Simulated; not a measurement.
# Cu2C2O6, r2SCAN: a self-consistent calculation at fixed positions

Program: an electronic-structure code (development build), plane waves with its own PAW datasets. The cell is strained, with displaced atoms. It was generated, and needn't be a real material.

## Input

Lengths are in Å, energies in eV and positions fractional. Keys for the starting density, mixing and convergence are left out.

```yaml
crystal:
  lattice:
    - [4.932891, 0.068564, 0.004405]
    - [-2.407067, 4.087058, -0.024421]
    - [-0.034846, -2.77516, 5.465598]
  atoms:
    - { symbol: Cu, position: [0.999707, 0.00919, 0.001505] }
    - { symbol: Cu, position: [0.505573, 0.009168, 0.503373] }
    - { symbol: C, position: [0.258058, 0.499709, 0.752486] }
    - { symbol: C, position: [0.753107, 0.500089, 0.250004] }
    - { symbol: O, position: [0.511863, 0.497085, 0.750738] }
    - { symbol: O, position: [0.244328, 0.761019, 0.74655] }
    - { symbol: O, position: [0.988671, 0.239239, 0.752554] }
    - { symbol: O, position: [0.487983, 0.506868, 0.246723] }
    - { symbol: O, position: [0.749248, 0.223273, 0.246762] }
    - { symbol: O, position: [0.029157, 0.770951, 0.250677] }
kpoints:
  mp_grid: { grid: [4, 5, 4], shift: [0.0, 0.5, 0.0] }
magnetization:
  spin_polarized: false
scf:
  occupations: { method: fermi_dirac, width: 0.0321 }
  lower_state_search: "off"
hamiltonian:
  pseudopotentials: { kind: paw }
  xc: r2scan
basis:
  ecutwfc: 500
```

## Result

- Free energy: -17171.3631 eV per cell, -1717.1363 eV per atom (its zero depends on the PAW datasets)
- Energy extrapolated to zero smearing: -17171.3514 eV per cell
- Valence electrons: 82
- k-points at the start of the run: 42
- Spin: not polarised

Electrons near each atom are the smooth valence density's integral over a sphere (radii in Å: Cu 1.40, C 1.06, O 0.95). The spheres may overlap, only waves up to 11 Å⁻¹ are summed, and the values aren't ionic charges.

| Atom | Electrons |
|---|---|
| Cu 1 | 18.00 |
| Cu 2 | 18.01 |
| C 3 | 6.01 |
| C 4 | 5.57 |
| O 5 | 5.96 |
| O 6 | 5.90 |
| O 7 | 5.91 |
| O 8 | 5.86 |
| O 9 | 5.90 |
| O 10 | 5.85 |

Long-wave Fourier components of the smooth valence density, as the integral over the cell of the density times exp(-iG·r), in electrons:

| h k l | d, Å | Re | Im |
|---|---|---|---|
| 0 0 1 | 5.450 | 0.25 | 0.20 |
| 1 0 0 | 4.141 | 0.02 | 0.00 |
| 1 -1 0 | 4.043 | -0.18 | 1.03 |
| 0 1 -1 | 4.005 | -0.52 | 0.33 |
| 1 0 -1 | 3.801 | 18.5 | 0.04 |
| 1 -1 1 | 3.732 | 19.0 | 1.36 |
| 0 1 0 | 3.664 | 18.6 | -1.64 |
| 1 0 1 | 2.952 | 39.4 | -0.66 |
| 0 1 -2 | 2.917 | 39.0 | -0.95 |
| 1 -1 -1 | 2.912 | 39.0 | 1.43 |
| 0 0 2 | 2.725 | -0.86 | -1.11 |
| 1 0 -2 | 2.604 | -0.03 | 0.35 |
| 1 -1 2 | 2.584 | 0.01 | 0.68 |
| 0 1 1 | 2.549 | 0.15 | -0.76 |

This state isn't known to be the ground state.
